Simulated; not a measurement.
# O8Ta2Si2, PBE: a self-consistent calculation at fixed positions

Program: an electronic-structure code (development build), plane waves with its own PAW datasets. The cell is a known structure type with other elements put in, then strained and with its atoms displaced. It was generated, and needn't be a real material.

## Input

Lengths are in Å, energies in eV and positions fractional. Keys for the starting density, mixing and convergence are left out.

```yaml
crystal:
  lattice:
    - [-3.26782, 3.261191, 2.884768]
    - [3.266158, -3.263483, 2.885482]
    - [3.2767, 3.272363, -2.887364]
  atoms:
    - { symbol: O, position: [0.491906, 0.319927, 0.17466] }
    - { symbol: O, position: [0.053466, 0.389154, 0.315947] }
    - { symbol: O, position: [0.151038, 0.317149, 0.847573] }
    - { symbol: O, position: [0.080558, 0.744068, 0.672533] }
    - { symbol: O, position: [0.277239, 0.945598, 0.330639] }
    - { symbol: O, position: [0.678734, 0.521615, 0.832446] }
    - { symbol: O, position: [0.589406, 0.921273, 0.664065] }
    - { symbol: O, position: [0.677504, 0.848039, 0.170573] }
    - { symbol: Ta, position: [0.010373, 0.007698, 0.011294] }
    - { symbol: Ta, position: [0.762528, 0.251667, 0.507923] }
    - { symbol: Si, position: [0.497074, 0.497827, 0.010122] }
    - { symbol: Si, position: [0.262108, 0.753665, 0.509117] }
kpoints:
  mp_grid: { grid: [4, 4, 4], shift: [0.0, 0.0, 0.5] }
magnetization:
  spin_polarized: false
scf:
  occupations: { method: fermi_dirac }
  lower_state_search: "off"
hamiltonian:
  pseudopotentials: { kind: paw }
  xc: pbe
basis:
  ecutwfc: 420
```

## Result

- Free energy: -25682.1885 eV per cell, -2140.1824 eV per atom (its zero depends on the PAW datasets)
- Energy extrapolated to zero smearing: -25682.1045 eV per cell
- Valence electrons: 82
- k-points at the start of the run: 32
- Spin: not polarised

Electrons near each atom are the smooth valence density's integral over a sphere (radii in Å: O 0.95, Ta 1.40, Si 1.40). The spheres may overlap, only waves up to 11 Å⁻¹ are summed, and the values aren't ionic charges.

| Atom | Electrons |
|---|---|
| O 1 | 6.01 |
| O 2 | 5.94 |
| O 3 | 6.02 |
| O 4 | 5.98 |
| O 5 | 5.93 |
| O 6 | 5.94 |
| O 7 | 6.06 |
| O 8 | 5.98 |
| Ta 9 | 11.35 |
| Ta 10 | 11.28 |
| Si 11 | 9.62 |
| Si 12 | 9.44 |

Long-wave Fourier components of the smooth valence density, as its integral over the cell times exp(-iG·r), in electrons:

| h k l | d, Å | Re | Im |
|---|---|---|---|
| 0 0 1 | 4.630 | 0.72 | -0.90 |
| 1 -1 0 | 4.617 | -0.02 | 0.72 |
| 1 0 -1 | 4.329 | 5.38 | -5.75 |
| 0 1 -1 | 4.327 | 5.68 | 5.01 |
| 0 1 0 | 4.327 | 5.65 | -5.76 |
| 1 0 0 | 4.323 | 4.82 | 4.55 |
| 1 -1 -1 | 3.271 | 25.5 | 0.66 |
| 1 -1 1 | 3.267 | 25.7 | -0.72 |
| 1 1 -1 | 2.885 | -0.21 | -0.62 |
| 1 0 -2 | 2.612 | -2.04 | -2.34 |
| 0 1 -2 | 2.611 | -2.75 | 2.56 |
| 0 1 1 | 2.610 | -4.36 | -3.30 |
| 1 0 1 | 2.609 | -1.50 | 1.30 |
| 2 -1 -1 | 2.607 | -1.80 | -2.38 |

This state isn't known to be the ground state.
